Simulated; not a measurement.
# Sr4Mn2O8, PBE +U: a self-consistent calculation at fixed positions

Program: an electronic-structure code (development build), plane waves with its own PAW datasets. The cell matches entry 1008125 of the Crystallography Open Database, at 1.009 times its volume per atom.

## Input

Lengths are in Å, energies in eV and positions fractional. Keys for the starting density, mixing and convergence are left out.

```yaml
crystal:
  lattice:
    - [-1.89900999, 1.89900999, 6.26618137]
    - [1.89900999, -1.89900999, 6.26618137]
    - [3.79801998, 3.79801998, -12.53236274]
  atoms:
    - { symbol: Sr, position: [0.356, 0.356, 0.0] }
    - { symbol: Sr, position: [0.356, 0.356, 0.5] }
    - { symbol: Sr, position: [0.644, 0.644, 0.0] }
    - { symbol: Sr, position: [0.644, 0.644, 0.5] }
    - { symbol: Mn, position: [0.0, 0.0, 0.0], spin: 4.5 }
    - { symbol: Mn, position: [0.0, 0.0, 0.5], spin: -4.5 }
    - { symbol: O, position: [0.5, 0.0, 0.25] }
    - { symbol: O, position: [0.5, 0.0, 0.75] }
    - { symbol: O, position: [0.0, 0.5, 0.25] }
    - { symbol: O, position: [0.0, 0.5, 0.75] }
    - { symbol: O, position: [0.157, 0.157, 0.0] }
    - { symbol: O, position: [0.157, 0.157, 0.5] }
    - { symbol: O, position: [0.843, 0.843, 0.0] }
    - { symbol: O, position: [0.843, 0.843, 0.5] }
kpoints:
  mp_grid: { grid: [5, 5, 4], shift: [0.0, 0.0, 0.0] }
magnetization:
  spin_polarized: true
scf:
  occupations: { method: fermi_dirac }
hamiltonian:
  pseudopotentials: { kind: paw }
  xc: pbe
  hubbard:
    projectors: all-electron-ortho-atomic
    sites: [{ species: Mn, l: d, u: 5.89, j: 0.43 }]
basis:
  ecutwfc: 420
```

## Result

- Free energy: -26521.4276 eV per cell, -1894.3877 eV per atom (its zero depends on the PAW datasets)
- Energy extrapolated to zero smearing: -26521.4247 eV per cell
- Valence electrons: 118
- k-points at the start of the run: 33
- Spin: collinear
- Total spin moment of the cell: about 0.0 μB

Electrons near each atom are the smooth valence density's integral over a sphere (radii in Å: Sr 1.40, Mn 1.40, O 0.95). The spheres may overlap, only waves up to 11 Å⁻¹ are summed, and the values aren't ionic charges. The spin moments are the program's own, from other spheres that don't overlap.

| Atom | Electrons | Spin moment, μB |
|---|---|---|
| Sr 1 | 8.13 | 0.00 |
| Sr 2 | 8.13 | 0.00 |
| Sr 3 | 8.13 | 0.00 |
| Sr 4 | 8.13 | 0.00 |
| Mn 5 | 15.60 | 2.72 |
| Mn 6 | 15.60 | -2.72 |
| O 7 | 5.76 | 0.00 |
| O 8 | 5.76 | 0.00 |
| O 9 | 5.76 | 0.00 |
| O 10 | 5.76 | 0.00 |
| O 11 | 5.64 | -0.06 |
| O 12 | 5.64 | 0.06 |
| O 13 | 5.64 | -0.06 |
| O 14 | 5.64 | 0.06 |

Long-wave Fourier components of the smooth valence density, as its integral over the cell times exp(-iG·r), in electrons:

| h k l | d, Å | Re | Im |
|---|---|---|---|
| 1 1 -2 | 6.266 | 33.0 | 0.00 |
| 1 0 -2 | 3.635 | 19.4 | 0.00 |
| 0 1 0 | 3.635 | 19.4 | 0.00 |
| 0 1 -2 | 3.635 | 19.4 | 0.00 |
| 1 0 0 | 3.635 | 19.4 | 0.00 |
| 2 2 -4 | 3.133 | 8.66 | 0.00 |
| 2 1 -4 | 2.810 | 17.9 | 0.00 |
| 2 1 -2 | 2.810 | 17.9 | 0.00 |
| 1 2 -4 | 2.810 | 17.9 | 0.00 |
| 1 2 -2 | 2.810 | 17.9 | 0.00 |
| 0 0 2 | 2.686 | 35.1 | 0.00 |
| 1 -1 0 | 2.686 | 35.1 | 0.00 |
| 1 1 0 | 2.468 | -7.31 | 0.00 |
| 1 1 -4 | 2.468 | -7.31 | 0.00 |

This state isn't known to be the ground state.
